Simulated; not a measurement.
# Te4Mo2, PBE0: a self-consistent calculation at fixed positions

Program: an electronic-structure code (development build), plane waves with its own PAW datasets. The cell is a known structure type with other elements put in, at an estimated volume. It was generated, and needn't be a real material.

## Input

Lengths are in Å, energies in eV and positions fractional. Keys for the starting density, mixing and convergence are left out.

```yaml
crystal:
  lattice:
    - [1.752612, 3.035611, 0.0]
    - [-1.752612, 3.035611, 0.0]
    - [0.0, 0.0, 13.752245]
  atoms:
    - { symbol: Te, position: [0.3333, 0.3334, 0.625] }
    - { symbol: Te, position: [0.6666, 0.6667, 0.125] }
    - { symbol: Te, position: [0.3333, 0.3334, 0.875] }
    - { symbol: Te, position: [0.6667, 0.6667, 0.375] }
    - { symbol: Mo, position: [0.3333, 0.3334, 0.25] }
    - { symbol: Mo, position: [0.6666, 0.6667, 0.75] }
kpoints:
  mp_grid: { grid: [4, 4, 1], shift: [0, 0, 0] }
magnetization:
  spin_polarized: false
scf:
  occupations: { method: fermi_dirac }
hamiltonian:
  pseudopotentials: { kind: paw }
  xc: pbe0
basis:
  ecutwfc: 420
```

## Result

The hybrid ran on the mesh above. Its free energy and density were then corrected to a 6×6×2 mesh, by adding the change that a PBE run showed between the two meshes.

- Free energy: -37850.7745 eV per cell, -6308.4624 eV per atom (its zero depends on the PAW datasets)
- Valence electrons: 92
- k-points at the start of the run: 10
- Spin: not polarised

Electrons near each atom are the smooth valence density's integral over a sphere (radii in Å: Te 1.40, Mo 1.40). The spheres may overlap, only waves up to 11 Å⁻¹ are summed, and the values aren't ionic charges.

| Atom | Electrons |
|---|---|
| Te 1 | 14.29 |
| Te 2 | 14.29 |
| Te 3 | 14.29 |
| Te 4 | 14.29 |
| Mo 5 | 12.83 |
| Mo 6 | 12.83 |

Long-wave Fourier components of the smooth valence density, as its integral over the cell times exp(-iG·r), in electrons:

| h k l | d, Å | Re | Im |
|---|---|---|---|
| 0 0 2 | 6.876 | -24.6 | 0.00 |
| 0 0 4 | 3.438 | -24.2 | 0.00 |
| 0 1 0 | 3.036 | -26.9 | 0.01 |
| 1 0 0 | 3.036 | -26.9 | -0.01 |
| 1 1 0 | 3.036 | -26.9 | 0.00 |
| 0 1 1 | 2.964 | 9.57 | 0.00 |
| 0 1 -1 | 2.964 | -9.57 | 0.00 |
| 1 0 1 | 2.964 | 9.56 | 0.00 |
| 1 0 -1 | 2.964 | -9.57 | 0.00 |
| 1 1 1 | 2.964 | -9.56 | 0.00 |
| 1 1 -1 | 2.964 | 9.57 | -0.01 |
| 0 1 2 | 2.777 | 6.96 | 0.00 |
| 0 1 -2 | 2.777 | 6.96 | 0.00 |
| 1 0 2 | 2.777 | 6.96 | 0.01 |

This state isn't known to be the ground state.
